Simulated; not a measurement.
# Li2GeTeO6, r2SCAN: a self-consistent calculation at fixed positions

Program: an electronic-structure code (development build), plane waves with its own PAW datasets. The cell is disordered. It was generated, and needn't be a real material.

## Input

Lengths are in Å, energies in eV and positions fractional. Keys for the starting density, mixing and convergence are left out.

```yaml
crystal:
  lattice:
    - [4.348605, 0.537483, 0.212624]
    - [0.185836, 5.043237, 0.201661]
    - [-0.141595, -0.764554, 4.789231]
  atoms:
    - { symbol: Li, position: [0.495897, 0.505802, 0.01637] }
    - { symbol: Li, position: [0.734612, 0.104482, 0.639632] }
    - { symbol: Ge, position: [0.59062, 0.998881, 0.126131] }
    - { symbol: Te, position: [0.036351, 0.293815, 0.237069] }
    - { symbol: O, position: [0.244471, 0.861581, 0.369188] }
    - { symbol: O, position: [0.394428, 0.794777, 0.70381] }
    - { symbol: O, position: [0.146334, 0.311697, 0.753852] }
    - { symbol: O, position: [0.393387, 0.45812, 0.5284] }
    - { symbol: O, position: [0.954625, 0.674235, 0.553293] }
    - { symbol: O, position: [0.986107, 0.65495, 0.920745] }
kpoints:
  mp_grid: { grid: [4, 4, 4], shift: [0.0, 0.0, 0.5] }
magnetization:
  spin_polarized: false
scf:
  occupations: { method: fermi_dirac, width: 0.0256 }
  lower_state_search: "off"
hamiltonian:
  pseudopotentials: { kind: paw }
  xc: r2scan
basis:
  ecutwfc: 500
```

## Result

- Free energy: -15097.3572 eV per cell, -1509.7357 eV per atom (its zero depends on the PAW datasets)
- Energy extrapolated to zero smearing: -15097.3496 eV per cell
- Valence electrons: 72
- k-points at the start of the run: 32
- Spin: not polarised

Electrons near each atom are the smooth valence density's integral over a sphere (radii in Å: Li 1.40, Ge 1.40, Te 1.40, O 0.95). The spheres may overlap, only waves up to 11 Å⁻¹ are summed, and the values aren't ionic charges.

| Atom | Electrons |
|---|---|
| Li 1 | 2.96 |
| Li 2 | 2.94 |
| Ge 3 | 12.90 |
| Te 4 | 14.07 |
| O 5 | 5.44 |
| O 6 | 5.38 |
| O 7 | 5.46 |
| O 8 | 5.44 |
| O 9 | 5.41 |
| O 10 | 5.39 |

Long-wave Fourier components of the smooth valence density, as its integral over the cell times exp(-iG·r), in electrons:

| h k l | d, Å | Re | Im |
|---|---|---|---|
| 0 1 0 | 4.949 | 0.29 | -1.35 |
| 0 0 1 | 4.817 | -0.51 | -7.48 |
| 1 0 0 | 4.329 | 4.87 | -8.10 |
| 0 1 -1 | 3.680 | 15.6 | 5.62 |
| 1 1 0 | 3.556 | -13.4 | 0.35 |
| 0 1 1 | 3.261 | -3.33 | -11.4 |
| 1 0 1 | 3.251 | 0.45 | 6.50 |
| 1 0 -1 | 3.189 | -5.49 | 9.15 |
| 1 -1 0 | 3.025 | -11.3 | 12.9 |
| 1 1 -1 | 2.963 | -4.09 | -2.21 |
| 1 1 1 | 2.768 | -14.6 | 4.94 |
| 1 -1 1 | 2.668 | 1.27 | 9.13 |
| 0 2 0 | 2.474 | -2.89 | 6.13 |
| 1 -1 -1 | 2.467 | -9.73 | -1.53 |

This state isn't known to be the ground state.
